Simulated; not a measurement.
# K2OsO5Cl, PBE: a self-consistent calculation at fixed positions

Program: an electronic-structure code (development build), plane waves with its own PAW datasets. The cell is a crystal's, with a point defect. It was generated, and needn't be a real material.

## Input

Lengths are in Å, energies in eV and positions fractional. Keys for the starting density, mixing and convergence are left out.

```yaml
crystal:
  lattice:
    - [0.047216, 4.072271, 4.118072]
    - [4.132966, 0.013794, 4.151494]
    - [4.145988, 4.118715, 0.000772]
  atoms:
    - { symbol: K, position: [0.285229, 0.247608, 0.243341] }
    - { symbol: K, position: [0.774822, 0.746013, 0.756481] }
    - { symbol: Os, position: [0.980017, 0.012482, 0.020706] }
    - { symbol: O, position: [0.742144, 0.250408, 0.239703] }
    - { symbol: Cl, position: [0.234672, 0.762145, 0.234391] }
    - { symbol: O, position: [0.231373, 0.771588, 0.774019] }
    - { symbol: O, position: [0.692847, 0.303304, 0.754639] }
    - { symbol: O, position: [0.258938, 0.219511, 0.703196] }
    - { symbol: O, position: [0.79086, 0.772466, 0.249216] }
kpoints:
  mp_grid: { grid: [4, 4, 4], shift: [0.0, 0.5, 0.5] }
magnetization:
  spin_polarized: false
scf:
  occupations: { method: fermi_dirac }
  lower_state_search: "off"
hamiltonian:
  pseudopotentials: { kind: paw }
  xc: pbe
basis:
  ecutwfc: 420
```

## Result

- Free energy: -18368.3281 eV per cell, -2040.9253 eV per atom (its zero depends on the PAW datasets)
- Energy extrapolated to zero smearing: -18368.2160 eV per cell
- Valence electrons: 71
- k-points at the start of the run: 32
- Spin: not polarised

Electrons near each atom are the smooth valence density's integral over a sphere (radii in Å: K 1.40, Os 1.40, O 0.95, Cl 1.28). The spheres may overlap, only waves up to 11 Å⁻¹ are summed, and the values aren't ionic charges.

| Atom | Electrons |
|---|---|
| K 1 | 7.92 |
| K 2 | 7.88 |
| Os 3 | 15.97 |
| O 4 | 5.55 |
| Cl 5 | 6.84 |
| O 6 | 5.47 |
| O 7 | 5.35 |
| O 8 | 5.44 |
| O 9 | 5.65 |

Long-wave Fourier components of the smooth valence density, as its integral over the cell times exp(-iG·r), in electrons:

| h k l | d, Å | Re | Im |
|---|---|---|---|
| 1 1 1 | 4.773 | 18.5 | -0.76 |
| 0 0 1 | 4.772 | 12.9 | -1.62 |
| 0 1 0 | 4.751 | 13.1 | -0.85 |
| 1 0 0 | 4.700 | 11.5 | 1.25 |
| 1 1 0 | 4.134 | 9.16 | 4.32 |
| 0 1 1 | 4.115 | 7.49 | -1.48 |
| 1 0 1 | 4.088 | 9.47 | -0.01 |
| 1 2 1 | 2.929 | 10.0 | -3.66 |
| 1 1 2 | 2.922 | 9.36 | -2.32 |
| 0 1 -1 | 2.919 | 11.0 | 3.49 |
| 1 0 -1 | 2.905 | 8.46 | 3.49 |
| 2 1 1 | 2.895 | 11.5 | -3.85 |
| 1 -1 0 | 2.879 | 11.2 | -6.61 |
| 1 2 0 | 2.497 | 4.10 | -0.94 |

This state isn't known to be the ground state.
